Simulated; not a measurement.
# UTi2O6, PBE: a self-consistent calculation at fixed positions

Program: an electronic-structure code (development build), plane waves with its own PAW datasets. The cell matches entry 9004165 of the Crystallography Open Database, at 1.028 times its volume per atom.

## Input

Lengths are in Å, energies in eV and positions fractional. Keys for the starting density, mixing and convergence are left out.

```yaml
crystal:
  lattice:
    - [0.0, 3.805088, 0.0]
    - [4.952206, -1.902544, 0.0]
    - [-1.567821, 1.902544, -6.116403]
  atoms:
    - { symbol: U, position: [0.0, 0.0, 0.0] }
    - { symbol: Ti, position: [0.82356, 0.25605, 0.60893] }
    - { symbol: Ti, position: [0.17644, 0.74395, 0.39107] }
    - { symbol: O, position: [0.97718, 0.64608, 0.69172] }
    - { symbol: O, position: [0.02282, 0.35392, 0.30828] }
    - { symbol: O, position: [0.65272, 0.20014, 0.8947] }
    - { symbol: O, position: [0.34728, 0.79986, 0.1053] }
    - { symbol: O, position: [0.28053, 0.15575, 0.59469] }
    - { symbol: O, position: [0.71947, 0.84425, 0.40531] }
kpoints:
  mp_grid: { grid: [5, 4, 3], shift: [0.0, 0.0, 0.0] }
magnetization:
  spin_polarized: false
scf:
  occupations: { method: fermi_dirac }
  lower_state_search: "off"
hamiltonian:
  pseudopotentials: { kind: paw }
  xc: pbe
basis:
  ecutwfc: 420
```

## Result

- Free energy: -22507.3296 eV per cell, -2500.8144 eV per atom (its zero depends on the PAW datasets)
- Energy extrapolated to zero smearing: -22507.1088 eV per cell
- Valence electrons: 74
- k-points at the start of the run: 31
- Spin: not polarised

Electrons near each atom are the smooth valence density's integral over a sphere (radii in Å: U 1.40, Ti 1.40, O 0.95). The spheres may overlap, only waves up to 11 Å⁻¹ are summed, and the values aren't ionic charges.

| Atom | Electrons |
|---|---|
| U 1 | 10.88 |
| Ti 2 | 11.92 |
| Ti 3 | 11.92 |
| O 4 | 5.75 |
| O 5 | 5.75 |
| O 6 | 5.73 |
| O 7 | 5.73 |
| O 8 | 5.74 |
| O 9 | 5.74 |

Long-wave Fourier components of the smooth valence density, as the integral over the cell of the density times exp(-iG·r), in electrons:

| h k l | d, Å | Re | Im |
|---|---|---|---|
| 0 0 1 | 6.116 | -9.63 | 0.00 |
| 0 1 0 | 4.797 | 11.3 | 0.00 |
| 0 1 -1 | 4.333 | -5.55 | 0.00 |
| 1 0 0 | 3.484 | 16.0 | 0.00 |
| 1 -1 1 | 3.484 | 16.0 | 0.00 |
| 0 1 1 | 3.388 | 19.8 | 0.00 |
| 1 0 1 | 3.318 | -14.7 | 0.00 |
| 1 -1 0 | 3.318 | -14.7 | 0.00 |
| 0 0 2 | 3.058 | 7.36 | 0.00 |
| 0 1 -2 | 2.929 | 19.4 | 0.00 |
| 1 0 -1 | 2.802 | 3.03 | 0.00 |
| 1 -1 2 | 2.802 | 3.03 | 0.00 |
| 1 0 2 | 2.558 | -4.28 | 0.00 |
| 1 -1 -1 | 2.558 | -4.28 | 0.00 |

This state isn't known to be the ground state.
